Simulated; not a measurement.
# Mg4PtSi2, a composed functional: a self-consistent calculation at fixed positions

Program: an electronic-structure code (development build), plane waves with its own PAW datasets. The cell is a crystal's, with a point defect. It was generated, and needn't be a real material.

## Input

Lengths are in Å, energies in eV and positions fractional. Keys for the starting density, mixing and convergence are left out.

```yaml
crystal:
  lattice:
    - [2.145695, 3.812737, -0.02389]
    - [-2.16089, 3.82151, 0.010574]
    - [-0.069204, -0.015437, 8.802218]
  atoms:
    - { symbol: Mg, position: [0.419669, 0.308874, 0.578767] }
    - { symbol: Mg, position: [0.689431, 0.679671, 0.099874] }
    - { symbol: Mg, position: [0.308856, 0.404685, 0.891232] }
    - { symbol: Mg, position: [0.70544, 0.628034, 0.431448] }
    - { symbol: Pt, position: [0.704089, 0.600428, 0.737801] }
    - { symbol: Si, position: [0.046041, 0.881324, 0.242178] }
    - { symbol: Si, position: [0.961803, 0.979458, 0.734253] }
kpoints:
  mp_grid: { grid: [5, 5, 2], shift: [0.5, 0.0, 0.0] }
magnetization:
  spin_polarized: false
scf:
  occupations: { method: fermi_dirac, width: 0.1022 }
  lower_state_search: "off"
hamiltonian:
  pseudopotentials: { kind: paw }
  xc: { exchange: { pbe: 0.24, rpw86: 0.76 }, correlation: pbesol }
basis:
  ecutwfc: 420
```

## Result

- Free energy: -21624.7988 eV per cell, -3089.2570 eV per atom (its zero depends on the PAW datasets)
- Energy extrapolated to zero smearing: -21624.7548 eV per cell
- Valence electrons: 66
- k-points at the start of the run: 26
- Spin: not polarised

Electrons near each atom are the smooth valence density's integral over a sphere (radii in Å: Mg 1.40, Pt 1.40, Si 1.40). The spheres may overlap, only waves up to 11 Å⁻¹ are summed, and the values aren't ionic charges.

| Atom | Electrons |
|---|---|
| Mg 1 | 9.18 |
| Mg 2 | 8.96 |
| Mg 3 | 9.10 |
| Mg 4 | 8.98 |
| Pt 5 | 17.22 |
| Si 6 | 3.05 |
| Si 7 | 3.59 |

Long-wave Fourier components of the smooth valence density, as its integral over the cell times exp(-iG·r), in electrons:

| h k l | d, Å | Re | Im |
|---|---|---|---|
| 0 0 1 | 8.801 | -3.39 | 17.7 |
| 0 0 2 | 4.401 | -4.54 | -3.24 |
| 1 1 0 | 3.817 | -13.0 | -7.90 |
| 0 1 0 | 3.757 | -25.4 | 10.2 |
| 1 0 0 | 3.744 | -14.8 | 16.0 |
| 1 1 -1 | 3.506 | 1.51 | 2.45 |
| 1 1 1 | 3.497 | -3.37 | 0.46 |
| 0 1 1 | 3.471 | 6.35 | -7.75 |
| 1 0 -1 | 3.465 | 2.84 | 1.68 |
| 0 1 -1 | 3.441 | -5.58 | 13.6 |
| 1 0 1 | 3.426 | 4.34 | -9.89 |
| 0 0 3 | 2.934 | -5.40 | -10.4 |
| 1 1 -2 | 2.889 | -0.18 | 7.18 |
| 1 1 2 | 2.878 | -5.21 | 9.90 |

This state isn't known to be the ground state.
